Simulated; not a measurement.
# Li2CaF8Hf, PBE: a self-consistent calculation at fixed positions

Program: an electronic-structure code (development build), plane waves with its own PAW datasets. The cell is strained, with displaced atoms. It was generated, and needn't be a real material.

## Input

Lengths are in Å, energies in eV and positions fractional. Keys for the starting density, mixing and convergence are left out.

```yaml
crystal:
  lattice:
    - [-0.037846, 5.222579, -0.085211]
    - [5.155584, -0.037846, 0.189928]
    - [2.363135, 2.680182, -5.172821]
  atoms:
    - { symbol: Li, position: [0.512465, 0.491245, 0.999864] }
    - { symbol: Ca, position: [0.004823, 0.988989, 0.005026] }
    - { symbol: F, position: [0.564945, 0.706305, 0.172816] }
    - { symbol: F, position: [0.298835, 0.734231, 0.828398] }
    - { symbol: F, position: [0.257958, 0.131364, 0.186484] }
    - { symbol: F, position: [0.888158, 0.447137, 0.821415] }
    - { symbol: F, position: [0.001599, 0.620159, 0.360934] }
    - { symbol: F, position: [0.398477, 0.358695, 0.648398] }
    - { symbol: F, position: [0.624852, 0.006048, 0.369519] }
    - { symbol: F, position: [0.966207, 0.997346, 0.640305] }
    - { symbol: Hf, position: [0.262365, 0.759395, 0.485954] }
    - { symbol: Li, position: [0.741066, 0.24349, 0.502318] }
kpoints:
  mp_grid: { grid: [4, 4, 4], shift: [0.5, 0.5, 0.5] }
magnetization:
  spin_polarized: false
scf:
  occupations: { method: fermi_dirac }
  lower_state_search: "off"
hamiltonian:
  pseudopotentials: { kind: paw }
  xc: pbe
basis:
  ecutwfc: 420
```

## Result

- Free energy: -24434.5847 eV per cell, -2036.2154 eV per atom (its zero depends on the PAW datasets)
- Energy extrapolated to zero smearing: -24434.5847 eV per cell
- Valence electrons: 98
- k-points at the start of the run: 32
- Spin: not polarised

Electrons near each atom are the smooth valence density's integral over a sphere (radii in Å: Li 1.40, Ca 1.40, F 0.96, Hf 1.40). The spheres may overlap, only waves up to 11 Å⁻¹ are summed, and the values aren't ionic charges.

| Atom | Electrons |
|---|---|
| Li 1 | 3.64 |
| Ca 2 | 8.56 |
| F 3 | 6.79 |
| F 4 | 6.75 |
| F 5 | 6.75 |
| F 6 | 6.74 |
| F 7 | 6.75 |
| F 8 | 6.74 |
| F 9 | 6.81 |
| F 10 | 6.75 |
| Hf 11 | 24.24 |
| Li 12 | 3.52 |

Long-wave Fourier components of the smooth valence density, as its integral over the cell times exp(-iG·r), in electrons:

| h k l | d, Å | Re | Im |
|---|---|---|---|
| 0 0 1 | 5.212 | -19.2 | -1.69 |
| 0 1 0 | 4.755 | 6.51 | 24.4 |
| 1 0 1 | 4.729 | 4.72 | 22.0 |
| 1 0 0 | 4.608 | 3.12 | -22.7 |
| 0 1 1 | 4.484 | 5.01 | -23.0 |
| 1 -1 0 | 3.688 | -13.0 | -0.40 |
| 1 1 1 | 3.641 | -14.2 | 1.97 |
| 1 -1 1 | 3.124 | 24.5 | -0.39 |
| 1 1 0 | 3.027 | 22.1 | -2.28 |
| 0 1 -1 | 2.984 | -7.13 | -4.95 |
| 1 1 2 | 2.944 | 24.7 | -0.22 |
| 1 0 2 | 2.937 | -0.10 | -5.03 |
| 1 -1 -1 | 2.908 | 23.0 | -0.58 |
| 1 0 -1 | 2.850 | 0.79 | 5.29 |

This state isn't known to be the ground state.
